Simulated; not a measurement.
# Fe4C4O12, PBE +U: a self-consistent calculation at fixed positions

Program: an electronic-structure code (development build), plane waves with its own PAW datasets. The cell matches entry 9016709 of the Crystallography Open Database, at 1.002 times its volume per atom.

## Input

Lengths are in Å, energies in eV and positions fractional. Keys for the starting density, mixing and convergence are left out.

```yaml
crystal:
  lattice:
    - [2.17529976, -1.25590909, 8.32488769]
    - [-2.17529976, 1.25590909, 4.16244384]
    - [2.17529976, 3.76772727, 0.0]
  atoms:
    - { symbol: Fe, position: [0.0, 0.0, 0.0] }
    - { symbol: Fe, position: [0.5, 0.0, 0.5] }
    - { symbol: Fe, position: [0.0, 0.5, 0.5] }
    - { symbol: Fe, position: [0.5, 0.5, 0.0] }
    - { symbol: C, position: [0.25, 0.25, 0.0] }
    - { symbol: C, position: [0.75, 0.25, 0.5] }
    - { symbol: C, position: [0.25, 0.75, 0.5] }
    - { symbol: C, position: [0.75, 0.75, 0.0] }
    - { symbol: O, position: [0.3948, 0.9604, 0.1448] }
    - { symbol: O, position: [0.8948, 0.9604, 0.6448] }
    - { symbol: O, position: [0.1052, 0.5396, 0.1448] }
    - { symbol: O, position: [0.6052, 0.5396, 0.6448] }
    - { symbol: O, position: [0.25, 0.25, 0.7104] }
    - { symbol: O, position: [0.75, 0.25, 0.2104] }
    - { symbol: O, position: [0.1052, 0.0396, 0.3552] }
    - { symbol: O, position: [0.6052, 0.0396, 0.8552] }
    - { symbol: O, position: [0.3948, 0.4604, 0.3552] }
    - { symbol: O, position: [0.8948, 0.4604, 0.8552] }
    - { symbol: O, position: [0.25, 0.75, 0.7896] }
    - { symbol: O, position: [0.75, 0.75, 0.2896] }
kpoints:
  mp_grid: { grid: [3, 5, 4], shift: [0.0, 0.5, 0.0] }
magnetization:
  spin_polarized: false
scf:
  occupations: { method: fermi_dirac }
hamiltonian:
  pseudopotentials: { kind: paw }
  xc: pbe
  hubbard:
    projectors: all-electron-ortho-atomic
    sites: [{ species: Fe, l: d, u_eff: 3.94 }]
basis:
  ecutwfc: 420
```

## Result

- Free energy: -25714.1521 eV per cell, -1285.7076 eV per atom (its zero depends on the PAW datasets)
- Energy extrapolated to zero smearing: -25714.1520 eV per cell
- Valence electrons: 152
- k-points at the start of the run: 24
- Spin: not polarised

Electrons near each atom are the smooth valence density's integral over a sphere (radii in Å: Fe 1.40, C 1.06, O 0.95). The spheres may overlap, only waves up to 11 Å⁻¹ are summed, and the values aren't ionic charges.

| Atom | Electrons |
|---|---|
| Fe 1 | 17.59 |
| Fe 2 | 17.59 |
| Fe 3 | 17.59 |
| Fe 4 | 17.59 |
| C 5 | 6.34 |
| C 6 | 6.34 |
| C 7 | 6.34 |
| C 8 | 6.34 |
| O 9 | 6.16 |
| O 10 | 6.16 |
| O 11 | 6.16 |
| O 12 | 6.16 |
| O 13 | 6.16 |
| O 14 | 6.16 |
| O 15 | 6.16 |
| O 16 | 6.16 |
| O 17 | 6.16 |
| O 18 | 6.16 |
| O 19 | 6.16 |
| O 20 | 6.16 |

Eigenvalues of the Hubbard occupation matrices (for one spin):

- Fe 1 3d: 0.20 0.20 0.97 0.98 0.98
- Fe 2 3d: 0.20 0.20 0.97 0.98 0.98
- Fe 3 3d: 0.20 0.20 0.97 0.98 0.98
- Fe 4 3d: 0.20 0.20 0.97 0.98 0.98

Long-wave Fourier components of the smooth valence density, as its integral over the cell times exp(-iG·r), in electrons:

| h k l | d, Å | Re | Im |
|---|---|---|---|
| 2 0 0 | 3.226 | 29.4 | 0.00 |
| 1 1 1 | 3.226 | 29.4 | 0.00 |
| 1 1 -1 | 3.226 | 29.4 | 0.00 |
| 2 2 0 | 2.404 | 53.4 | 0.00 |
| 3 1 -1 | 2.404 | 53.4 | 0.00 |
| 3 1 1 | 2.404 | 53.4 | 0.00 |
| 1 -1 -1 | 2.175 | 23.2 | 0.00 |
| 1 -1 1 | 2.175 | 23.2 | 0.00 |
| 0 0 2 | 2.175 | 23.2 | 0.00 |
| 4 2 0 | 2.081 | -8.29 | 0.00 |
| 3 0 -1 | 1.928 | 28.0 | 0.00 |
| 3 0 1 | 1.928 | -28.0 | 0.00 |
| 1 2 1 | 1.928 | -28.0 | 0.00 |
| 1 2 -1 | 1.928 | 28.0 | 0.00 |

This state isn't known to be the ground state.
